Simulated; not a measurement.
# H8Na2Sb2, r2SCAN: a self-consistent calculation at fixed positions

Program: an electronic-structure code (development build), plane waves with its own PAW datasets. The cell is a slab in vacuum. It was generated, and needn't be a real material.

## Input

Lengths are in Å, energies in eV and positions fractional. Keys for the starting density, mixing and convergence are left out.

```yaml
crystal:
  lattice:
    - [5.104, 0.0, 0.0]
    - [0.467874, 5.088373, 0.0]
    - [0.0, 0.0, 23.47088879]
  atoms:
    - { symbol: H, position: [0.231473, 0.184741, 0.52869411] }
    - { symbol: H, position: [0.818833, 0.785367, 0.36215075] }
    - { symbol: H, position: [0.198638, 0.152913, 0.36295219] }
    - { symbol: H, position: [0.79212, 0.813746, 0.52742505] }
    - { symbol: H, position: [0.690478, 0.342622, 0.46955792] }
    - { symbol: H, position: [0.34413, 0.65781, 0.63784925] }
    - { symbol: H, position: [0.332622, 0.681736, 0.43068763] }
    - { symbol: H, position: [0.672477, 0.318082, 0.59203144] }
    - { symbol: Na, position: [0.336979, 0.633766, 0.52179622] }
    - { symbol: Na, position: [0.618893, 0.375477, 0.36777056] }
    - { symbol: Sb, position: [0.850782, 0.137253, 0.5215203] }
    - { symbol: Sb, position: [0.152995, 0.843725, 0.36950951] }
kpoints:
  mp_grid: { grid: [4, 4, 1], shift: [0.0, 0.5, 0.0] }
magnetization:
  spin_polarized: false
scf:
  occupations: { method: fermi_dirac }
  lower_state_search: "off"
hamiltonian:
  pseudopotentials: { kind: paw }
  xc: r2scan
efield:
  axis: 3
  dipole_correction: true
basis:
  ecutwfc: 500
```

## Result

- Free energy: -16094.9620 eV per cell, -1341.2468 eV per atom (its zero depends on the PAW datasets)
- Energy extrapolated to zero smearing: -16094.9038 eV per cell
- Valence electrons: 56
- k-points at the start of the run: 8
- Spin: not polarised

Electrons near each atom are the smooth valence density's integral over a sphere (radii in Å: H 0.66, Na 1.40, Sb 1.40). The spheres may overlap, only waves up to 11 Å⁻¹ are summed, and the values aren't ionic charges.

| Atom | Electrons |
|---|---|
| H 1 | 0.58 |
| H 2 | 0.64 |
| H 3 | 0.71 |
| H 4 | 0.66 |
| H 5 | 0.65 |
| H 6 | 0.48 |
| H 7 | 0.63 |
| H 8 | 0.49 |
| Na 9 | 8.21 |
| Na 10 | 8.17 |
| Sb 11 | 13.16 |
| Sb 12 | 13.32 |

Long-wave Fourier components of the smooth valence density, as its integral over the cell times exp(-iG·r), in electrons:

| h k l | d, Å | Re | Im |
|---|---|---|---|
| 0 0 1 | 23.471 | -46.2 | -14.6 |
| 0 0 2 | 11.735 | 23.5 | 17.2 |
| 0 0 3 | 7.824 | -2.82 | -5.06 |
| 0 0 4 | 5.868 | -4.20 | -14.2 |
| 0 1 0 | 5.088 | 3.42 | 1.72 |
| 1 0 0 | 5.083 | 3.41 | -1.87 |
| 0 1 1 | 4.973 | 0.98 | -1.18 |
| 0 1 -1 | 4.973 | -7.05 | 1.30 |
| 1 0 1 | 4.967 | -6.83 | -1.08 |
| 1 0 -1 | 4.967 | 0.69 | 1.39 |
| 0 0 5 | 4.694 | -3.51 | 28.8 |
| 0 1 2 | 4.668 | -3.53 | -2.70 |
| 0 1 -2 | 4.668 | 7.91 | -5.23 |
| 1 0 2 | 4.664 | 7.67 | 4.91 |

This state isn't known to be the ground state.
